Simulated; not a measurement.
# PtK2Pb6, BLYP: a self-consistent calculation at fixed positions

Program: an electronic-structure code (development build), plane waves with its own PAW datasets. The cell is a slab in vacuum. It was generated, and needn't be a real material.

## Input

Lengths are in Å, energies in eV and positions fractional. Keys for the starting density, mixing and convergence are left out.

```yaml
crystal:
  lattice:
    - [7.367423, 0.0, 0.0]
    - [-1.083493, 10.220271, 0.0]
    - [0.0, 0.0, 12.300494]
  atoms:
    - { symbol: Pt, position: [0.123552, 0.125658, 0.077929] }
    - { symbol: K, position: [0.623654, 0.364119, 0.071572] }
    - { symbol: K, position: [0.632868, 0.86817, 0.081177] }
    - { symbol: Pb, position: [0.363372, 0.120611, 0.228396] }
    - { symbol: Pb, position: [0.856659, 0.623738, 0.243482] }
    - { symbol: Pb, position: [0.3938, 0.615784, 0.228271] }
    - { symbol: Pb, position: [0.873294, 0.121115, 0.224793] }
    - { symbol: Pb, position: [0.139901, 0.367818, 0.088862] }
    - { symbol: Pb, position: [0.119329, 0.876903, 0.07328] }
kpoints:
  mp_grid: { grid: [3, 2, 1], shift: [0.0, 0.5, 0.0] }
magnetization:
  spin_polarized: false
scf:
  occupations: { method: cold, width: 0.0302 }
  lower_state_search: "off"
hamiltonian:
  pseudopotentials: { kind: paw }
  xc: blyp
basis:
  ecutwfc: 420
```

## Result

- Free energy: -87241.8073 eV per cell, -9693.5341 eV per atom (its zero depends on the PAW datasets)
- Energy extrapolated to zero smearing: -87241.8069 eV per cell
- Valence electrons: 120
- k-points at the start of the run: 3
- Spin: not polarised

Electrons near each atom are the smooth valence density's integral over a sphere (radii in Å: Pt 1.40, K 1.40, Pb 1.40). The spheres may overlap, only waves up to 11 Å⁻¹ are summed, and the values aren't ionic charges.

| Atom | Electrons |
|---|---|
| Pt 1 | 17.26 |
| K 2 | 7.82 |
| K 3 | 7.83 |
| Pb 4 | 12.03 |
| Pb 5 | 11.89 |
| Pb 6 | 11.90 |
| Pb 7 | 12.03 |
| Pb 8 | 12.09 |
| Pb 9 | 12.05 |

Long-wave Fourier components of the smooth valence density, as its integral over the cell times exp(-iG·r), in electrons:

| h k l | d, Å | Re | Im |
|---|---|---|---|
| 0 0 1 | 12.300 | 60.1 | -82.3 |
| 0 1 0 | 10.220 | 12.7 | -13.0 |
| 0 1 1 | 7.861 | 5.97 | -16.8 |
| 0 1 -1 | 7.861 | 18.5 | -6.68 |
| 1 0 0 | 7.326 | 16.6 | -16.9 |
| 1 0 1 | 6.295 | 7.33 | -22.9 |
| 1 0 -1 | 6.295 | 21.6 | -8.89 |
| 1 -1 0 | 6.276 | 22.4 | 0.01 |
| 0 0 2 | 6.150 | -15.9 | -56.5 |
| 1 1 0 | 5.678 | 0.18 | -16.9 |
| 1 -1 1 | 5.590 | 17.3 | -11.6 |
| 1 -1 -1 | 5.590 | 15.0 | 12.9 |
| 0 1 2 | 5.270 | -3.99 | -16.4 |
| 0 1 -2 | 5.270 | 19.2 | 4.83 |

This state isn't known to be the ground state.
